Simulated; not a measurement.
# Au4K2Nd2, r2SCAN: a self-consistent calculation at fixed positions

Program: an electronic-structure code (development build), plane waves with its own PAW datasets. The cell is disordered. It was generated, and needn't be a real material.

## Input

Lengths are in Å, energies in eV and positions fractional. Keys for the starting density, mixing and convergence are left out.

```yaml
crystal:
  lattice:
    - [4.800551, -0.440863, 1.186238]
    - [-0.481259, 6.133439, 0.994201]
    - [0.411986, -1.507213, 6.970916]
  atoms:
    - { symbol: Au, position: [0.273536, 0.427323, 0.302994] }
    - { symbol: Au, position: [0.153825, 0.814952, 0.870387] }
    - { symbol: Au, position: [0.039799, 0.94604, 0.230245] }
    - { symbol: Au, position: [0.92503, 0.185196, 0.57764] }
    - { symbol: K, position: [0.440153, 0.96311, 0.463944] }
    - { symbol: K, position: [0.828712, 0.643507, 0.602647] }
    - { symbol: Nd, position: [0.237487, 0.35546, 0.855691] }
    - { symbol: Nd, position: [0.636043, 0.035614, 0.982765] }
kpoints:
  mp_grid: { grid: [4, 3, 3], shift: [0.5, 0.5, 0.5] }
magnetization:
  spin_polarized: false
scf:
  occupations: { method: fermi_dirac }
  lower_state_search: standard
hamiltonian:
  pseudopotentials: { kind: paw }
  xc: r2scan
basis:
  ecutwfc: 500
```

## Result

- Free energy: -70423.9479 eV per cell, -8802.9935 eV per atom (its zero depends on the PAW datasets)
- Energy extrapolated to zero smearing: -70423.5613 eV per cell
- Valence electrons: 122
- k-points at the start of the run: 18
- Spin: not polarised

Electrons near each atom are the smooth valence density's integral over a sphere (radii in Å: Au 1.40, K 1.40, Nd 1.40). The spheres may overlap, only waves up to 11 Å⁻¹ are summed, and the values aren't ionic charges.

| Atom | Electrons |
|---|---|
| Au 1 | 17.84 |
| Au 2 | 18.07 |
| Au 3 | 18.00 |
| Au 4 | 18.04 |
| K 5 | 8.03 |
| K 6 | 7.99 |
| Nd 7 | 11.57 |
| Nd 8 | 11.64 |

Long-wave Fourier components of the smooth valence density, as its integral over the cell times exp(-iG·r), in electrons:

| h k l | d, Å | Re | Im |
|---|---|---|---|
| 0 0 1 | 6.796 | -1.80 | 0.68 |
| 0 1 0 | 6.183 | 20.8 | -5.56 |
| 1 0 0 | 4.694 | 26.6 | -23.7 |
| 0 1 -1 | 4.618 | 9.28 | 13.9 |
| 1 0 1 | 4.564 | -15.3 | -7.87 |
| 0 1 1 | 4.530 | 6.17 | 10.9 |
| 1 -1 0 | 3.959 | 7.16 | 10.3 |
| 1 -1 1 | 3.907 | -1.16 | -30.0 |
| 1 1 0 | 3.552 | 12.1 | 14.9 |
| 1 1 1 | 3.475 | 15.2 | 15.7 |
| 1 0 -1 | 3.409 | 3.83 | -12.5 |
| 0 0 2 | 3.398 | -4.43 | 13.1 |
| 1 0 2 | 3.263 | 20.1 | 11.7 |
| 0 2 0 | 3.091 | 8.24 | 17.9 |

This state isn't known to be the ground state.
